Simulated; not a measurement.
# HfSi3, PBE0: a self-consistent calculation at fixed positions

Program: an electronic-structure code (development build), plane waves with its own PAW datasets. The cell is a known structure type with other elements put in, at an estimated volume. It was generated, and needn't be a real material.

## Input

Lengths are in Å, energies in eV and positions fractional. Keys for the starting density, mixing and convergence are left out.

```yaml
crystal:
  lattice:
    - [4.067496, 0.0, 0.0]
    - [0.0, 4.067496, 0.0]
    - [0.0, 0.0, 4.067496]
  atoms:
    - { symbol: Hf, position: [0.0, 0.0, 0.0] }
    - { symbol: Si, position: [0.0, 0.5, 0.5] }
    - { symbol: Si, position: [0.5, 0.0, 0.5] }
    - { symbol: Si, position: [0.5, 0.5, 0.0] }
kpoints:
  mp_grid: { grid: [3, 3, 3], shift: [0, 0, 0] }
magnetization:
  spin_polarized: false
scf:
  occupations: { method: fermi_dirac, width: 0.04 }
hamiltonian:
  pseudopotentials: { kind: paw }
  xc: pbe0
basis:
  ecutwfc: 420
```

## Result

The hybrid ran on the mesh above. Its free energy and density were then corrected to a 5×5×5 mesh, by adding the change that a PBE run showed between the two meshes.

- Free energy: -17628.4237 eV per cell, -4407.1059 eV per atom (its zero depends on the PAW datasets)
- Valence electrons: 38
- k-points at the start of the run: 4
- Spin: not polarised

Electrons near each atom are the smooth valence density's integral over a sphere (radii in Å: Hf 1.40, Si 1.40). The spheres may overlap, only waves up to 11 Å⁻¹ are summed, and the values aren't ionic charges.

| Atom | Electrons |
|---|---|
| Hf 1 | 23.95 |
| Si 2 | 3.29 |
| Si 3 | 3.29 |
| Si 4 | 3.29 |

Long-wave Fourier components of the smooth valence density, as its integral over the cell times exp(-iG·r), in electrons:

| h k l | d, Å | Re | Im |
|---|---|---|---|
| 0 0 1 | 4.067 | 18.4 | 0.00 |
| 0 1 0 | 4.067 | 18.4 | 0.00 |
| 1 0 0 | 4.067 | 18.4 | 0.00 |
| 0 1 1 | 2.876 | 15.8 | 0.00 |
| 0 1 -1 | 2.876 | 15.8 | 0.00 |
| 1 0 1 | 2.876 | 15.8 | 0.00 |
| 1 0 -1 | 2.876 | 15.8 | 0.00 |
| 1 1 0 | 2.876 | 15.8 | 0.00 |
| 1 -1 0 | 2.876 | 15.8 | 0.00 |
| 1 1 1 | 2.348 | 15.2 | 0.00 |
| 1 1 -1 | 2.348 | 15.2 | 0.00 |
| 1 -1 1 | 2.348 | 15.2 | 0.00 |
| 1 -1 -1 | 2.348 | 15.2 | 0.00 |
| 0 0 2 | 2.034 | 12.4 | 0.00 |

This state isn't known to be the ground state.
